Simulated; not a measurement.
# As6Ba2YRu, r2SCANh: a self-consistent calculation at fixed positions

Program: an electronic-structure code (development build), plane waves with its own PAW datasets. The cell is a known structure type with other elements put in, at an estimated volume. It was generated, and needn't be a real material.

## Input

Lengths are in Å, energies in eV and positions fractional. Keys for the starting density, mixing and convergence are left out.

```yaml
crystal:
  lattice:
    - [0.0, 4.84459, 4.84459]
    - [4.84459, 0.0, 4.84459]
    - [4.84459, 4.84459, 0.0]
  atoms:
    - { symbol: As, position: [0.7343, 0.2657, 0.2657] }
    - { symbol: As, position: [0.2657, 0.7343, 0.2657] }
    - { symbol: As, position: [0.2657, 0.7343, 0.7343] }
    - { symbol: As, position: [0.7343, 0.2657, 0.7343] }
    - { symbol: As, position: [0.2657, 0.2657, 0.7343] }
    - { symbol: As, position: [0.7343, 0.7343, 0.2657] }
    - { symbol: Ba, position: [0.25, 0.25, 0.25] }
    - { symbol: Ba, position: [0.75, 0.75, 0.75] }
    - { symbol: "Y", position: [0.0, 0.0, 0.0] }
    - { symbol: Ru, position: [0.5, 0.5, 0.5] }
kpoints:
  mp_grid: { grid: [2, 2, 2], shift: [0, 0, 0] }
magnetization:
  spin_polarized: false
scf:
  occupations: { method: cold, width: 0.1108 }
hamiltonian:
  pseudopotentials: { kind: paw }
  xc: r2scanh
basis:
  ecutwfc: 500
```

## Result

The hybrid ran on the mesh above. Its free energy and density were then corrected to a 3×3×3 mesh, by adding the change that an r2SCAN run showed between the two meshes.

- Free energy: -50867.3355 eV per cell, -5086.7335 eV per atom (its zero depends on the PAW datasets)
- Valence electrons: 137
- k-points at the start of the run: 3
- Spin: not polarised

Electrons near each atom are the smooth valence density's integral over a sphere (radii in Å: As 1.40, Ba 1.40, Y 1.40, Ru 1.40). The spheres may overlap, only waves up to 11 Å⁻¹ are summed, and the values aren't ionic charges.

| Atom | Electrons |
|---|---|
| As 1 | 14.27 |
| As 2 | 14.27 |
| As 3 | 14.27 |
| As 4 | 14.27 |
| As 5 | 14.27 |
| As 6 | 14.27 |
| Ba 7 | 7.36 |
| Ba 8 | 7.36 |
| Y 9 | 9.39 |
| Ru 10 | 16.21 |

Long-wave Fourier components of the smooth valence density, as its integral over the cell times exp(-iG·r), in electrons:

| h k l | d, Å | Re | Im |
|---|---|---|---|
| 1 1 1 | 5.594 | -12.8 | 0.00 |
| 0 0 1 | 5.594 | -12.8 | 0.00 |
| 0 1 0 | 5.594 | -12.8 | 0.00 |
| 1 0 0 | 5.594 | -12.8 | 0.00 |
| 0 1 1 | 4.845 | 34.2 | 0.00 |
| 1 0 1 | 4.845 | 34.2 | 0.00 |
| 1 1 0 | 4.845 | 34.2 | 0.00 |
| 1 2 1 | 3.426 | 4.27 | 0.00 |
| 2 1 1 | 3.426 | 4.27 | 0.00 |
| 0 1 -1 | 3.426 | 4.27 | 0.00 |
| 1 0 -1 | 3.426 | 4.27 | 0.00 |
| 1 1 2 | 3.426 | 4.27 | 0.00 |
| 1 -1 0 | 3.426 | 4.27 | 0.00 |
| 0 1 2 | 2.921 | -2.60 | 0.00 |

This state isn't known to be the ground state.
